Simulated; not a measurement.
# Rb2O6Pt, revPBE: a self-consistent calculation at fixed positions

Program: an electronic-structure code (development build), plane waves with its own PAW datasets. The cell is a known structure type with other elements put in, at an estimated volume. It was generated, and needn't be a real material.

## Input

Lengths are in Å, energies in eV and positions fractional. Keys for the starting density, mixing and convergence are left out.

```yaml
crystal:
  lattice:
    - [0.0, 4.117051, 4.117051]
    - [4.117051, 0.0, 4.117051]
    - [4.117051, 4.117051, 0.0]
  atoms:
    - { symbol: Rb, position: [0.25, 0.25, 0.25] }
    - { symbol: Rb, position: [0.75, 0.75, 0.75] }
    - { symbol: O, position: [0.2392, 0.2392, 0.7608] }
    - { symbol: O, position: [0.7608, 0.7608, 0.2392] }
    - { symbol: O, position: [0.7608, 0.2392, 0.2392] }
    - { symbol: O, position: [0.2392, 0.7608, 0.7608] }
    - { symbol: O, position: [0.2392, 0.7608, 0.2392] }
    - { symbol: O, position: [0.7608, 0.2392, 0.7608] }
    - { symbol: Pt, position: [0.0, 0.0, 0.0] }
kpoints:
  mp_grid: { grid: [4, 4, 4], shift: [0.0, 0.0, 0.0] }
magnetization:
  spin_polarized: false
scf:
  occupations: { method: cold, width: 0.2412 }
  lower_state_search: "off"
hamiltonian:
  pseudopotentials: { kind: paw }
  xc: revpbe
basis:
  ecutwfc: 420
```

## Result

- Free energy: -22476.0109 eV per cell, -2497.3345 eV per atom (its zero depends on the PAW datasets)
- Energy extrapolated to zero smearing: -22476.0290 eV per cell
- Valence electrons: 72
- k-points at the start of the run: 8
- Spin: not polarised

Electrons near each atom are the smooth valence density's integral over a sphere (radii in Å: Rb 1.40, O 0.95, Pt 1.40). The spheres may overlap, only waves up to 11 Å⁻¹ are summed, and the values aren't ionic charges.

| Atom | Electrons |
|---|---|
| Rb 1 | 7.51 |
| Rb 2 | 7.51 |
| O 3 | 5.45 |
| O 4 | 5.45 |
| O 5 | 5.45 |
| O 6 | 5.45 |
| O 7 | 5.45 |
| O 8 | 5.45 |
| Pt 9 | 17.57 |

Long-wave Fourier components of the smooth valence density, as its integral over the cell times exp(-iG·r), in electrons:

| h k l | d, Å | Re | Im |
|---|---|---|---|
| 0 0 1 | 4.754 | 16.1 | 0.00 |
| 0 1 0 | 4.754 | 16.1 | 0.00 |
| 1 0 0 | 4.754 | 16.1 | 0.00 |
| 1 1 1 | 4.754 | 16.1 | 0.00 |
| 0 1 1 | 4.117 | 12.0 | 0.00 |
| 1 0 1 | 4.117 | 12.0 | 0.00 |
| 1 1 0 | 4.117 | 12.0 | 0.00 |
| 0 1 -1 | 2.911 | 9.79 | 0.00 |
| 1 0 -1 | 2.911 | 9.79 | 0.00 |
| 1 1 2 | 2.911 | 9.79 | 0.00 |
| 1 2 1 | 2.911 | 9.79 | 0.00 |
| 1 -1 0 | 2.911 | 9.79 | 0.00 |
| 2 1 1 | 2.911 | 9.79 | 0.00 |
| 0 1 2 | 2.483 | 8.09 | 0.00 |

This state isn't known to be the ground state.
